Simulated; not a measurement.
# Cu2Cl4Ca4O4, PBE +U: a self-consistent calculation at fixed positions

Program: an electronic-structure code (development build), plane waves with its own PAW datasets. The cell is a slab in vacuum. It was generated, and needn't be a real material.

## Input

Lengths are in Å, energies in eV and positions fractional. Keys for the starting density, mixing and convergence are left out.

```yaml
crystal:
  lattice:
    - [3.85191, 0.0, 0.0]
    - [-2.007822, -7.861428, 0.0]
    - [0.0, 0.0, 23.68269957]
  atoms:
    - { symbol: Cu, position: [0.470215, 0.12569, 0.4882285], spin: 1.0 }
    - { symbol: Cu, position: [0.453315, 0.251188, 0.64108821], spin: -1.0 }
    - { symbol: Cl, position: [0.669113, 0.471609, 0.45520229] }
    - { symbol: Cl, position: [0.643865, 0.590143, 0.61136025] }
    - { symbol: Cl, position: [0.292615, 0.645438, 0.35891179] }
    - { symbol: Cl, position: [0.317787, 0.776924, 0.51375713] }
    - { symbol: Ca, position: [0.911595, 0.861299, 0.41974462] }
    - { symbol: Ca, position: [0.85722, 0.990891, 0.58203182] }
    - { symbol: Ca, position: [0.087185, 0.235159, 0.39045306] }
    - { symbol: Ca, position: [0.079791, 0.393066, 0.54641382] }
    - { symbol: O, position: [0.974609, 0.12372, 0.48388085] }
    - { symbol: O, position: [0.960731, 0.259882, 0.64073841] }
    - { symbol: O, position: [0.505455, 0.053052, 0.40721522] }
    - { symbol: O, position: [0.4883, 0.193985, 0.56737446] }
kpoints:
  mp_grid: { grid: [5, 3, 1], shift: [0.0, 0.0, 0.0] }
magnetization:
  spin_polarized: true
scf:
  occupations: { method: fermi_dirac }
hamiltonian:
  pseudopotentials: { kind: paw }
  xc: pbe
  hubbard:
    sites: [{ species: Cu, l: d, u_eff: 1.55 }]
    projectors: all-electron-ortho-atomic
efield:
  axis: 3
  dipole_correction: true
basis:
  ecutwfc: 420
```

## Result

- Free energy: -27119.6100 eV per cell, -1937.1150 eV per atom (its zero depends on the PAW datasets)
- Energy extrapolated to zero smearing: -27119.5698 eV per cell
- Valence electrons: 130
- k-points at the start of the run: 8
- Spin: collinear
- Total spin moment of the cell: about -0.3 μB

Electrons near each atom are the smooth valence density's integral over a sphere (radii in Å: Cu 1.40, Cl 1.28, Ca 1.40, O 0.95). The spheres may overlap, only waves up to 11 Å⁻¹ are summed, and the values aren't ionic charges. The spin moments are the program's own, from other spheres that don't overlap.

| Atom | Electrons | Spin moment, μB |
|---|---|---|
| Cu 1 | 19.15 | 0.05 |
| Cu 2 | 19.03 | -0.21 |
| Cl 3 | 6.24 | 0.00 |
| Cl 4 | 6.21 | -0.01 |
| Cl 5 | 6.20 | 0.00 |
| Cl 6 | 6.24 | 0.00 |
| Ca 7 | 8.40 | 0.00 |
| Ca 8 | 8.41 | 0.00 |
| Ca 9 | 8.42 | 0.00 |
| Ca 10 | 8.45 | 0.00 |
| O 11 | 5.67 | 0.01 |
| O 12 | 5.59 | -0.06 |
| O 13 | 5.61 | 0.00 |
| O 14 | 5.69 | -0.02 |

Long-wave Fourier components of the smooth valence density, as its integral over the cell times exp(-iG·r), in electrons:

| h k l | d, Å | Re | Im |
|---|---|---|---|
| 0 0 1 | 23.683 | -108 | 10.9 |
| 0 0 2 | 11.841 | 57.3 | -12.7 |
| 0 0 3 | 7.894 | -6.56 | 3.55 |
| 0 1 0 | 7.861 | 17.5 | -41.4 |
| 0 1 1 | 7.461 | 0.56 | 29.5 |
| 0 1 -1 | 7.461 | -36.3 | 36.6 |
| 0 1 2 | 6.550 | -4.74 | -7.34 |
| 0 1 -2 | 6.550 | 40.1 | -20.6 |
| 0 0 4 | 5.921 | -18.6 | 9.76 |
| 0 1 3 | 5.570 | -5.33 | -11.5 |
| 0 1 -3 | 5.570 | -24.5 | 5.15 |
| 0 0 5 | 4.737 | 13.5 | -17.1 |
| 0 1 4 | 4.729 | 18.2 | 15.5 |
| 0 1 -4 | 4.729 | -0.23 | -0.18 |

This state isn't known to be the ground state.
